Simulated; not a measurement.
# Cd2Be2Cl2H2, a composed functional: a self-consistent calculation at fixed positions

Program: an electronic-structure code (development build), plane waves with its own PAW datasets. The cell is a known structure type with other elements put in, then strained and with its atoms displaced. It was generated, and needn't be a real material.

## Input

Lengths are in Å, energies in eV and positions fractional. Keys for the starting density, mixing and convergence are left out.

```yaml
crystal:
  lattice:
    - [3.726549, -0.000805, 0.003507]
    - [-1.863972, 3.223151, 0.008758]
    - [0.009791, 0.033884, 10.42358]
  atoms:
    - { symbol: Cd, position: [0.336972, 0.672398, 0.007673] }
    - { symbol: Cd, position: [0.675803, 0.338148, 0.506801] }
    - { symbol: Be, position: [0.996748, 0.995545, 0.088448] }
    - { symbol: Be, position: [0.001708, 0.00389, 0.587877] }
    - { symbol: Cl, position: [0.331706, 0.66555, 0.3402] }
    - { symbol: Cl, position: [0.663124, 0.327449, 0.842321] }
    - { symbol: H, position: [0.010813, 0.999596, 0.179559] }
    - { symbol: H, position: [0.990164, 0.998283, 0.683391] }
kpoints:
  mp_grid: { grid: [6, 6, 2], shift: [0.0, 0.5, 0.5] }
magnetization:
  spin_polarized: false
scf:
  occupations: { method: fermi_dirac }
  lower_state_search: "off"
hamiltonian:
  pseudopotentials: { kind: paw }
  xc: { exchange: pbe, correlation: lda }
basis:
  ecutwfc: 420
```

## Result

- Free energy: -19032.0094 eV per cell, -2379.0012 eV per atom (its zero depends on the PAW datasets)
- Energy extrapolated to zero smearing: -19032.0035 eV per cell
- Valence electrons: 60
- k-points at the start of the run: 36
- Spin: not polarised

Electrons near each atom are the smooth valence density's integral over a sphere (radii in Å: Cd 1.40, Be 1.31, Cl 1.28, H 0.66). The spheres may overlap, only waves up to 11 Å⁻¹ are summed, and the values aren't ionic charges.

| Atom | Electrons |
|---|---|
| Cd 1 | 18.88 |
| Cd 2 | 18.88 |
| Be 3 | 2.57 |
| Be 4 | 2.53 |
| Cl 5 | 6.19 |
| Cl 6 | 6.19 |
| H 7 | 0.95 |
| H 8 | 0.92 |

Long-wave Fourier components of the smooth valence density, as its integral over the cell times exp(-iG·r), in electrons:

| h k l | d, Å | Re | Im |
|---|---|---|---|
| 0 0 1 | 10.423 | 0.09 | -0.15 |
| 0 0 2 | 5.212 | 29.2 | 3.24 |
| 0 0 3 | 3.474 | -0.04 | -0.13 |
| 1 -1 0 | 3.227 | -15.4 | 0.11 |
| 1 0 0 | 3.225 | -14.5 | 0.48 |
| 0 1 0 | 3.223 | -14.7 | 0.39 |
| 1 0 1 | 3.086 | -7.59 | -20.5 |
| 0 1 1 | 3.085 | 7.40 | 20.4 |
| 1 -1 -1 | 3.084 | -6.19 | 19.9 |
| 1 -1 1 | 3.081 | 6.47 | 19.9 |
| 1 0 -1 | 3.077 | 5.54 | -20.5 |
| 0 1 -1 | 3.073 | -5.64 | 20.1 |
| 0 1 2 | 2.749 | -11.8 | -3.27 |
| 1 0 2 | 2.749 | -11.7 | -3.15 |

This state isn't known to be the ground state.
